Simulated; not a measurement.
# Ag2, a composed functional: a self-consistent calculation at fixed positions

Program: an electronic-structure code (development build), plane waves with its own PAW datasets. The cell is a known structure type with other elements put in, at an estimated volume. It was generated, and needn't be a real material.

## Input

Lengths are in Å, energies in eV and positions fractional. Keys for the starting density, mixing and convergence are left out.

```yaml
crystal:
  lattice:
    - [4.61962512, 0.72513829, 1.99634073]
    - [-1.60602362, 0.96468369, 2.04301474]
    - [0.05411472, -1.69366759, 1.97940482]
  atoms:
    - { symbol: Ag, position: [0.960902, 0.912741, 0.071295] }
    - { symbol: Ag, position: [0.523291, 0.519445, 0.992996] }
kpoints:
  mp_grid: { grid: [4, 7, 8], shift: [0.5, 0.0, 0.0] }
magnetization:
  spin_polarized: false
scf:
  occupations: { method: fermi_dirac }
  lower_state_search: "off"
hamiltonian:
  pseudopotentials: { kind: paw }
  xc: { exchange: { b88: 0.48, slater: 0.52 }, correlation: lda }
basis:
  ecutwfc: 420
```

## Result

- Free energy: -15110.9259 eV per cell, -7555.4629 eV per atom (its zero depends on the PAW datasets)
- Energy extrapolated to zero smearing: -15110.9177 eV per cell
- Valence electrons: 38
- k-points at the start of the run: 112
- Spin: not polarised

Electrons near each atom are the smooth valence density's integral over a sphere (radii in Å: Ag 1.40). The spheres may overlap, only waves up to 11 Å⁻¹ are summed, and the values aren't ionic charges.

| Atom | Electrons |
|---|---|
| Ag 1 | 18.38 |
| Ag 2 | 18.38 |

Long-wave Fourier components of the smooth valence density, as its integral over the cell times exp(-iG·r), in electrons:

| h k l | d, Å | Re | Im |
|---|---|---|---|
| 1 0 0 | 4.755 | -0.31 | 6.21 |
| 1 -1 0 | 2.541 | 21.5 | -3.54 |
| 0 1 0 | 2.519 | -1.52 | 7.03 |
| 1 0 1 | 2.421 | -0.16 | -1.02 |
| 2 0 0 | 2.377 | 18.9 | 1.88 |
| 0 0 1 | 2.349 | 19.3 | -3.95 |
| 0 1 1 | 2.180 | -0.02 | 1.67 |
| 2 -1 0 | 2.039 | 0.12 | 1.01 |
| 1 1 1 | 2.013 | 16.1 | 0.98 |
| 2 0 1 | 2.006 | 16.5 | -1.70 |
| 1 1 0 | 2.005 | 13.9 | 3.75 |
| 1 -1 -1 | 1.952 | 16.0 | 0.62 |
| 1 0 -1 | 1.889 | -1.65 | 6.40 |
| 2 1 1 | 1.640 | -0.62 | 5.59 |

This state isn't known to be the ground state.
